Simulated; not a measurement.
# Ag2Zn, PBE: a self-consistent calculation at fixed positions

Program: an electronic-structure code (development build), plane waves with its own PAW datasets. The cell is a known structure type with other elements put in, at an estimated volume. It was generated, and needn't be a real material.

## Input

Lengths are in Å, energies in eV and positions fractional. Keys for the starting density, mixing and convergence are left out.

```yaml
crystal:
  lattice:
    - [3.357601, 0.0, 0.0]
    - [-1.678801, 2.907774, 0.0]
    - [0.0, 0.0, 5.472775]
  atoms:
    - { symbol: Ag, position: [0.33333, 0.66667, 0.261] }
    - { symbol: Ag, position: [0.66667, 0.33333, 0.796] }
    - { symbol: Zn, position: [0.0, 0.0, 0.028] }
kpoints:
  mp_grid: { grid: [6, 6, 4], shift: [0.0, 0.0, 0.5] }
magnetization:
  spin_polarized: false
scf:
  occupations: { method: fermi_dirac, width: 0.0344 }
  lower_state_search: "off"
hamiltonian:
  pseudopotentials: { kind: paw }
  xc: pbe
basis:
  ecutwfc: 420
```

## Result

- Free energy: -18497.6476 eV per cell, -6165.8825 eV per atom (its zero depends on the PAW datasets)
- Energy extrapolated to zero smearing: -18497.6451 eV per cell
- Valence electrons: 50
- k-points at the start of the run: 20
- Spin: not polarised

Electrons near each atom are the smooth valence density's integral over a sphere (radii in Å: Ag 1.40, Zn 1.40). The spheres may overlap, only waves up to 11 Å⁻¹ are summed, and the values aren't ionic charges.

| Atom | Electrons |
|---|---|
| Ag 1 | 18.22 |
| Ag 2 | 18.23 |
| Zn 3 | 12.23 |

Long-wave Fourier components of the smooth valence density, as its integral over the cell times exp(-iG·r), in electrons:

| h k l | d, Å | Re | Im |
|---|---|---|---|
| 0 0 1 | 5.473 | 14.0 | -2.50 |
| 0 1 0 | 2.908 | -4.02 | 0.00 |
| 1 0 0 | 2.908 | -4.02 | 0.00 |
| 1 -1 0 | 2.908 | -4.02 | 0.00 |
| 0 0 2 | 2.736 | -13.9 | 5.26 |
| 0 1 1 | 2.568 | 25.0 | -4.50 |
| 0 1 -1 | 2.568 | -12.5 | -2.28 |
| 1 0 1 | 2.568 | -12.5 | 2.28 |
| 1 0 -1 | 2.568 | 25.0 | 4.50 |
| 1 -1 1 | 2.568 | 25.0 | -4.50 |
| 1 -1 -1 | 2.568 | -12.5 | -2.28 |
| 0 1 2 | 1.993 | 16.5 | -6.15 |
| 0 1 -2 | 1.993 | 10.5 | 3.90 |
| 1 0 2 | 1.993 | 10.5 | -3.90 |

This state isn't known to be the ground state.
